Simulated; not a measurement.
# As4Ti4, PBE: a self-consistent calculation at fixed positions

Program: an electronic-structure code (development build), plane waves with its own PAW datasets. The cell is strained, with displaced atoms. It was generated, and needn't be a real material.

## Input

Lengths are in Å, energies in eV and positions fractional. Keys for the starting density, mixing and convergence are left out.

```yaml
crystal:
  lattice:
    - [1.809321, 3.237496, -0.067218]
    - [-1.773938, 3.217068, 0.075394]
    - [-0.480582, 0.015906, 12.443574]
  atoms:
    - { symbol: As, position: [0.005018, 0.996534, 0.995284] }
    - { symbol: As, position: [0.998792, 0.014643, 0.504212] }
    - { symbol: As, position: [0.321451, 0.37645, 0.748087] }
    - { symbol: As, position: [0.623161, 0.67986, 0.250895] }
    - { symbol: Ti, position: [0.317706, 0.363975, 0.121204] }
    - { symbol: Ti, position: [0.648644, 0.668365, 0.624404] }
    - { symbol: Ti, position: [0.299002, 0.332868, 0.372086] }
    - { symbol: Ti, position: [0.683344, 0.638332, 0.872099] }
kpoints:
  mp_grid: { grid: [6, 6, 2], shift: [0.0, 0.5, 0.5] }
magnetization:
  spin_polarized: false
scf:
  occupations: { method: fermi_dirac }
  lower_state_search: "off"
hamiltonian:
  pseudopotentials: { kind: paw }
  xc: pbe
basis:
  ecutwfc: 420
```

## Result

- Free energy: -29429.9121 eV per cell, -3678.7390 eV per atom (its zero depends on the PAW datasets)
- Energy extrapolated to zero smearing: -29429.8167 eV per cell
- Valence electrons: 108
- k-points at the start of the run: 36
- Spin: not polarised

Electrons near each atom are the smooth valence density's integral over a sphere (radii in Å: As 1.40, Ti 1.40). The spheres may overlap, only waves up to 11 Å⁻¹ are summed, and the values aren't ionic charges.

| Atom | Electrons |
|---|---|
| As 1 | 14.39 |
| As 2 | 14.35 |
| As 3 | 14.36 |
| As 4 | 14.34 |
| Ti 5 | 10.90 |
| Ti 6 | 10.99 |
| Ti 7 | 10.90 |
| Ti 8 | 10.96 |

Long-wave Fourier components of the smooth valence density, as its integral over the cell times exp(-iG·r), in electrons:

| h k l | d, Å | Re | Im |
|---|---|---|---|
| 0 0 1 | 12.415 | -0.10 | 0.98 |
| 0 0 2 | 6.207 | -0.28 | -0.09 |
| 0 0 3 | 4.138 | 1.03 | 1.68 |
| 1 1 0 | 3.227 | -0.61 | -2.30 |
| 1 0 0 | 3.142 | -4.09 | -3.45 |
| 1 1 1 | 3.126 | 0.14 | 3.96 |
| 1 1 -1 | 3.121 | 2.43 | 0.06 |
| 0 1 0 | 3.112 | -8.35 | 1.50 |
| 0 0 4 | 3.104 | 11.5 | -1.55 |
| 1 0 -1 | 3.096 | 2.98 | -1.75 |
| 0 1 1 | 3.070 | -2.24 | -1.43 |
| 1 0 1 | 2.999 | -1.86 | 2.03 |
| 0 1 -1 | 2.970 | -0.97 | 3.28 |
| 1 0 -2 | 2.883 | 31.7 | -0.72 |

This state isn't known to be the ground state.
